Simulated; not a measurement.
# BeP, r2SCAN: a self-consistent calculation at fixed positions

Program: an electronic-structure code (development build), plane waves with its own PAW datasets. The cell is a known structure type with other elements put in, at an estimated volume. It was generated, and needn't be a real material.

## Input

Lengths are in Å, energies in eV and positions fractional. Keys for the starting density, mixing and convergence are left out.

```yaml
crystal:
  lattice:
    - [0.0, 2.375841, 2.375841]
    - [2.375841, 0.0, 2.375841]
    - [2.375841, 2.375841, 0.0]
  atoms:
    - { symbol: Be, position: [0.5, 0.5, 0.5] }
    - { symbol: P, position: [0.0, 0.0, 0.0] }
kpoints:
  mp_grid: { grid: [7, 7, 7], shift: [0.0, 0.0, 0.0] }
magnetization:
  spin_polarized: false
scf:
  occupations: { method: fermi_dirac }
  lower_state_search: "off"
hamiltonian:
  pseudopotentials: { kind: paw }
  xc: r2scan
basis:
  ecutwfc: 500
```

## Result

- Free energy: -852.0487 eV per cell, -426.0244 eV per atom (its zero depends on the PAW datasets)
- Energy extrapolated to zero smearing: -852.0351 eV per cell
- Valence electrons: 7
- k-points at the start of the run: 20
- Spin: not polarised

Electrons near each atom are the smooth valence density's integral over a sphere (radii in Å: Be 1.31, P 1.39). The spheres may overlap, only waves up to 11 Å⁻¹ are summed, and the values aren't ionic charges.

| Atom | Electrons |
|---|---|
| Be 1 | 1.89 |
| P 2 | 4.48 |

Long-wave Fourier components of the smooth valence density, as its integral over the cell times exp(-iG·r), in electrons:

| h k l | d, Å | Re | Im |
|---|---|---|---|
| 0 0 1 | 2.743 | 1.03 | 0.00 |
| 0 1 0 | 2.743 | 1.03 | 0.00 |
| 1 0 0 | 2.743 | 1.03 | 0.00 |
| 1 1 1 | 2.743 | 1.03 | 0.00 |
| 0 1 1 | 2.376 | 1.00 | 0.00 |
| 1 0 1 | 2.376 | 1.00 | 0.00 |
| 1 1 0 | 2.376 | 1.00 | 0.00 |
| 0 1 -1 | 1.680 | -0.14 | 0.00 |
| 1 0 -1 | 1.680 | -0.14 | 0.00 |
| 1 1 2 | 1.680 | -0.14 | 0.00 |
| 1 -1 0 | 1.680 | -0.14 | 0.00 |
| 1 2 1 | 1.680 | -0.14 | 0.00 |
| 2 1 1 | 1.680 | -0.14 | 0.00 |
| 0 1 2 | 1.433 | -0.14 | 0.00 |

This state isn't known to be the ground state.
